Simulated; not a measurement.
# Ba3In2Br2O5, revPBE: a self-consistent calculation at fixed positions

Program: an electronic-structure code (development build), plane waves with its own PAW datasets. The cell is strained, with displaced atoms. It was generated, and needn't be a real material.

## Input

Lengths are in Å, energies in eV and positions fractional. Keys for the starting density, mixing and convergence are left out.

```yaml
crystal:
  lattice:
    - [-0.006327, 4.284564, 0.011494]
    - [4.251289, -0.006327, 0.009503]
    - [2.093607, 2.104195, -13.057624]
  atoms:
    - { symbol: Ba, position: [0.488985, 0.442795, 0.993495] }
    - { symbol: Ba, position: [0.371679, 0.334054, 0.300638] }
    - { symbol: Ba, position: [0.613798, 0.648082, 0.694948] }
    - { symbol: In, position: [0.118157, 0.095048, 0.826228] }
    - { symbol: In, position: [0.953936, 0.919511, 0.149766] }
    - { symbol: Br, position: [0.257748, 0.21599, 0.592828] }
    - { symbol: Br, position: [0.797221, 0.744172, 0.406507] }
    - { symbol: O, position: [0.580398, 0.052784, 0.826938] }
    - { symbol: O, position: [0.136319, 0.550254, 0.830116] }
    - { symbol: O, position: [0.384672, 0.967511, 0.17011] }
    - { symbol: O, position: [0.921633, 0.440652, 0.193005] }
    - { symbol: O, position: [0.919012, 0.976751, 0.025184] }
kpoints:
  mp_grid: { grid: [4, 4, 2], shift: [0.5, 0.0, 0.5] }
magnetization:
  spin_polarized: false
scf:
  occupations: { method: fermi_dirac }
  lower_state_search: "off"
hamiltonian:
  pseudopotentials: { kind: paw }
  xc: revpbe
basis:
  ecutwfc: 420
```

## Result

- Free energy: -37503.5595 eV per cell, -3125.2966 eV per atom (its zero depends on the PAW datasets)
- Energy extrapolated to zero smearing: -37503.5524 eV per cell
- Valence electrons: 100
- k-points at the start of the run: 16
- Spin: not polarised

Electrons near each atom are the smooth valence density's integral over a sphere (radii in Å: Ba 1.40, In 1.40, Br 1.40, O 0.95). The spheres may overlap, only waves up to 11 Å⁻¹ are summed, and the values aren't ionic charges.

| Atom | Electrons |
|---|---|
| Ba 1 | 7.35 |
| Ba 2 | 7.46 |
| Ba 3 | 7.46 |
| In 4 | 11.74 |
| In 5 | 12.70 |
| Br 6 | 6.14 |
| Br 7 | 6.15 |
| O 8 | 5.68 |
| O 9 | 5.71 |
| O 10 | 5.71 |
| O 11 | 5.68 |
| O 12 | 5.85 |

Long-wave Fourier components of the smooth valence density, as its integral over the cell times exp(-iG·r), in electrons:

| h k l | d, Å | Re | Im |
|---|---|---|---|
| 0 0 1 | 13.068 | 21.6 | -0.14 |
| 0 0 2 | 6.534 | -18.1 | -2.01 |
| 0 0 3 | 4.356 | -17.7 | -3.76 |
| 1 0 0 | 4.232 | 7.73 | -4.41 |
| 1 0 1 | 4.224 | 15.0 | -5.84 |
| 0 1 0 | 4.199 | 11.1 | -3.07 |
| 0 1 1 | 4.193 | 14.6 | -1.73 |
| 1 0 -1 | 3.853 | 2.10 | 4.52 |
| 1 0 2 | 3.837 | 3.35 | 2.28 |
| 0 1 -1 | 3.827 | 6.29 | -0.56 |
| 0 1 2 | 3.814 | 4.87 | -3.22 |
| 1 0 -2 | 3.322 | -5.99 | 8.76 |
| 0 1 -2 | 3.305 | -6.09 | 6.75 |
| 1 0 3 | 3.305 | -7.47 | 2.67 |

This state isn't known to be the ground state.
